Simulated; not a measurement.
# NiAs, PBE +U: a self-consistent calculation at fixed positions

Program: an electronic-structure code (development build), plane waves with its own PAW datasets. The cell is a known structure type with other elements put in, at an estimated volume. It was generated, and needn't be a real material.

## Input

Lengths are in Å, energies in eV and positions fractional. Keys for the starting density, mixing and convergence are left out.

```yaml
crystal:
  lattice:
    - [0.0, 2.74402339, 2.74402339]
    - [2.74402339, 0.0, 2.74402339]
    - [2.74402339, 2.74402339, 0.0]
  atoms:
    - { symbol: Ni, position: [0.0, 0.0, 0.0], spin: 3.0 }
    - { symbol: As, position: [0.25, 0.25, 0.25] }
kpoints:
  mp_grid: { grid: [6, 6, 6], shift: [0.0, 0.0, 0.0] }
magnetization:
  spin_polarized: true
scf:
  occupations: { method: fermi_dirac }
hamiltonian:
  pseudopotentials: { kind: paw }
  xc: pbe
  hubbard:
    projectors: all-electron-ortho-atomic
    sites: [{ species: Ni, l: d, u_eff: 5.35 }]
basis:
  ecutwfc: 420
```

## Result

- Free energy: -10693.1700 eV per cell, -5346.5850 eV per atom (its zero depends on the PAW datasets)
- Energy extrapolated to zero smearing: -10693.1482 eV per cell
- Valence electrons: 33
- k-points at the start of the run: 112 (the crystal's symmetry wasn't imposed)
- Spin: collinear
- Total spin moment of the cell: about 0.7 μB

Electrons near each atom are the smooth valence density's integral over a sphere (radii in Å: Ni 1.38, As 1.40). The spheres may overlap, only waves up to 11 Å⁻¹ are summed, and the values aren't ionic charges. The spin moments are the program's own, from other spheres that don't overlap.

| Atom | Electrons | Spin moment, μB |
|---|---|---|
| Ni 1 | 17.65 | 0.81 |
| As 2 | 14.05 | -0.09 |

Eigenvalues of the Hubbard occupation matrices (spin up; spin down):

- Ni 1 3d: 0.94 0.94 0.97 0.98 0.98; 0.20 0.91 0.91 0.97 0.97

Long-wave Fourier components of the smooth valence density, as the integral over the cell of the density times exp(-iG·r), in electrons:

| h k l | d, Å | Re | Im |
|---|---|---|---|
| 0 0 1 | 3.168 | 13.9 | -10.4 |
| 0 1 0 | 3.168 | 14.0 | -10.3 |
| 1 0 0 | 3.168 | 13.9 | -10.4 |
| 1 1 1 | 3.168 | 13.9 | 10.4 |
| 0 1 1 | 2.744 | 3.58 | 0.03 |
| 1 0 1 | 2.744 | 3.58 | -0.03 |
| 1 1 0 | 2.744 | 3.58 | 0.03 |
| 0 1 -1 | 1.940 | 17.2 | -0.01 |
| 1 0 -1 | 1.940 | 17.1 | 0.00 |
| 1 1 2 | 1.940 | 17.1 | 0.00 |
| 1 2 1 | 1.940 | 17.2 | -0.01 |
| 1 -1 0 | 1.940 | 17.2 | 0.01 |
| 2 1 1 | 1.940 | 17.1 | 0.00 |
| 0 1 2 | 1.655 | 8.69 | 5.79 |

This state isn't known to be the ground state.
